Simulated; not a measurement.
# IrLiGa2Sr2RuO4, a composed functional: a self-consistent calculation at fixed positions

Program: an electronic-structure code (development build), plane waves with its own PAW datasets. The cell is a stack of two films. It was generated, and needn't be a real material.

## Input

Lengths are in Å, energies in eV and positions fractional. Keys for the starting density, mixing and convergence are left out.

```yaml
crystal:
  lattice:
    - [4.171098, -0.00546, 0.00055]
    - [-0.00546, 4.195457, 0.02782]
    - [0.001327, 0.067126, 9.988347]
  atoms:
    - { symbol: Ir, position: [0.104828, 0.711074, 0.254062] }
    - { symbol: Li, position: [0.568513, 0.233114, 0.245742] }
    - { symbol: Ga, position: [0.092918, 0.226882, 0.086148] }
    - { symbol: Ga, position: [0.561762, 0.719954, 0.076008] }
    - { symbol: Sr, position: [0.720709, 0.023788, 0.488168] }
    - { symbol: Sr, position: [0.217724, 0.508138, 0.723742] }
    - { symbol: Ru, position: [0.716973, 0.031083, 0.901117] }
    - { symbol: O, position: [0.229828, 0.01568, 0.912132] }
    - { symbol: O, position: [0.744178, 0.521565, 0.893649] }
    - { symbol: O, position: [0.719113, 0.015906, 0.707115] }
    - { symbol: O, position: [0.220506, 0.533921, 0.498411] }
kpoints:
  mp_grid: { grid: [4, 4, 2], shift: [0.5, 0.0, 0.5] }
magnetization:
  spin_polarized: false
scf:
  occupations: { method: fermi_dirac, width: 0.0174 }
  lower_state_search: "off"
hamiltonian:
  pseudopotentials: { kind: paw }
  xc:
    exchange: { pbe: { weight: 1.0, kappa: 0.67, mu: 0.2056 } }
    correlation: lyp
basis:
  ecutwfc: 420
```

## Result

- Free energy: -34846.7496 eV per cell, -3167.8863 eV per atom (its zero depends on the PAW datasets)
- Energy extrapolated to zero smearing: -34846.7469 eV per cell
- Valence electrons: 106
- k-points at the start of the run: 16
- Spin: not polarised

Electrons near each atom are the smooth valence density's integral over a sphere (radii in Å: Ir 1.40, Li 1.40, Ga 1.40, Sr 1.40, Ru 1.40, O 0.95). The spheres may overlap, only waves up to 11 Å⁻¹ are summed, and the values aren't ionic charges.

| Atom | Electrons |
|---|---|
| Ir 1 | 15.79 |
| Li 2 | 2.88 |
| Ga 3 | 12.18 |
| Ga 4 | 12.33 |
| Sr 5 | 8.14 |
| Sr 6 | 8.11 |
| Ru 7 | 15.58 |
| O 8 | 5.68 |
| O 9 | 5.67 |
| O 10 | 5.68 |
| O 11 | 5.52 |

Long-wave Fourier components of the smooth valence density, as its integral over the cell times exp(-iG·r), in electrons:

| h k l | d, Å | Re | Im |
|---|---|---|---|
| 0 0 1 | 9.988 | 25.3 | -1.65 |
| 0 0 2 | 4.994 | 4.28 | 0.09 |
| 0 1 0 | 4.195 | 8.53 | 8.10 |
| 1 0 0 | 4.171 | 5.28 | 3.06 |
| 0 1 1 | 3.886 | 18.5 | 5.63 |
| 0 1 -1 | 3.849 | -2.45 | -9.37 |
| 1 0 1 | 3.849 | -16.1 | -2.07 |
| 1 0 -1 | 3.849 | 10.8 | 15.2 |
| 0 0 3 | 3.329 | -8.06 | 3.76 |
| 0 1 2 | 3.233 | 7.69 | 1.31 |
| 1 0 2 | 3.202 | -19.5 | 7.59 |
| 1 0 -2 | 3.201 | 2.26 | 9.38 |
| 0 1 -2 | 3.191 | 6.89 | -16.5 |
| 1 -1 0 | 2.962 | -5.35 | 24.0 |

This state isn't known to be the ground state.
